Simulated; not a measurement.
# Ba4Cl7, PBE: a self-consistent calculation at fixed positions

Program: an electronic-structure code (development build), plane waves with its own PAW datasets. The cell is a crystal's, with a point defect. It was generated, and needn't be a real material.

## Input

Lengths are in Å, energies in eV and positions fractional. Keys for the starting density, mixing and convergence are left out.

```yaml
crystal:
  lattice:
    - [8.035571, -0.081738, 0.067597]
    - [-0.049127, 4.81509, -0.0003]
    - [0.080932, -0.000598, 9.58621]
  atoms:
    - { symbol: Ba, position: [0.213019, 0.203465, 0.095895] }
    - { symbol: Ba, position: [0.268541, 0.765, 0.606073] }
    - { symbol: Ba, position: [0.760017, 0.230207, 0.402166] }
    - { symbol: Ba, position: [0.75327, 0.770395, 0.890944] }
    - { symbol: Cl, position: [0.152495, 0.319603, 0.399944] }
    - { symbol: Cl, position: [0.346557, 0.764852, 0.928638] }
    - { symbol: Cl, position: [0.669388, 0.217559, 0.031863] }
    - { symbol: Cl, position: [0.843121, 0.716275, 0.534456] }
    - { symbol: Cl, position: [0.063162, 0.18697, 0.821778] }
    - { symbol: Cl, position: [0.518518, 0.24855, 0.689352] }
    - { symbol: Cl, position: [0.977543, 0.776104, 0.184245] }
kpoints:
  mp_grid: { grid: [3, 4, 2], shift: [0.5, 0.5, 0.5] }
magnetization:
  spin_polarized: false
scf:
  occupations: { method: fermi_dirac }
  lower_state_search: "off"
hamiltonian:
  pseudopotentials: { kind: paw }
  xc: pbe
basis:
  ecutwfc: 420
```

## Result

- Free energy: -31379.6467 eV per cell, -2852.6952 eV per atom (its zero depends on the PAW datasets)
- Energy extrapolated to zero smearing: -31379.5968 eV per cell
- Valence electrons: 89
- k-points at the start of the run: 12
- Spin: not polarised

Electrons near each atom are the smooth valence density's integral over a sphere (radii in Å: Ba 1.40, Cl 1.28). The spheres may overlap, only waves up to 11 Å⁻¹ are summed, and the values aren't ionic charges.

| Atom | Electrons |
|---|---|
| Ba 1 | 7.38 |
| Ba 2 | 7.30 |
| Ba 3 | 7.36 |
| Ba 4 | 7.36 |
| Cl 5 | 6.24 |
| Cl 6 | 6.26 |
| Cl 7 | 6.29 |
| Cl 8 | 6.29 |
| Cl 9 | 6.23 |
| Cl 10 | 6.21 |
| Cl 11 | 6.23 |

Long-wave Fourier components of the smooth valence density, as the integral over the cell of the density times exp(-iG·r), in electrons:

| h k l | d, Å | Re | Im |
|---|---|---|---|
| 0 0 1 | 9.585 | 3.67 | 5.98 |
| 1 0 0 | 8.034 | 7.92 | -0.19 |
| 1 0 1 | 6.209 | -1.69 | -11.6 |
| 1 0 -1 | 6.106 | -4.60 | 8.23 |
| 0 1 0 | 4.814 | 5.19 | -4.41 |
| 0 0 2 | 4.793 | 11.0 | 1.83 |
| 0 1 1 | 4.302 | 0.01 | 2.01 |
| 0 1 -1 | 4.302 | 12.8 | -1.11 |
| 1 -1 0 | 4.167 | 1.40 | -3.06 |
| 1 0 2 | 4.147 | -10.1 | 7.58 |
| 1 1 0 | 4.093 | -0.67 | 3.18 |
| 1 0 -2 | 4.086 | 4.42 | 0.59 |
| 2 0 0 | 4.017 | -14.9 | -3.17 |
| 1 -1 1 | 3.834 | 3.89 | 1.03 |

This state isn't known to be the ground state.
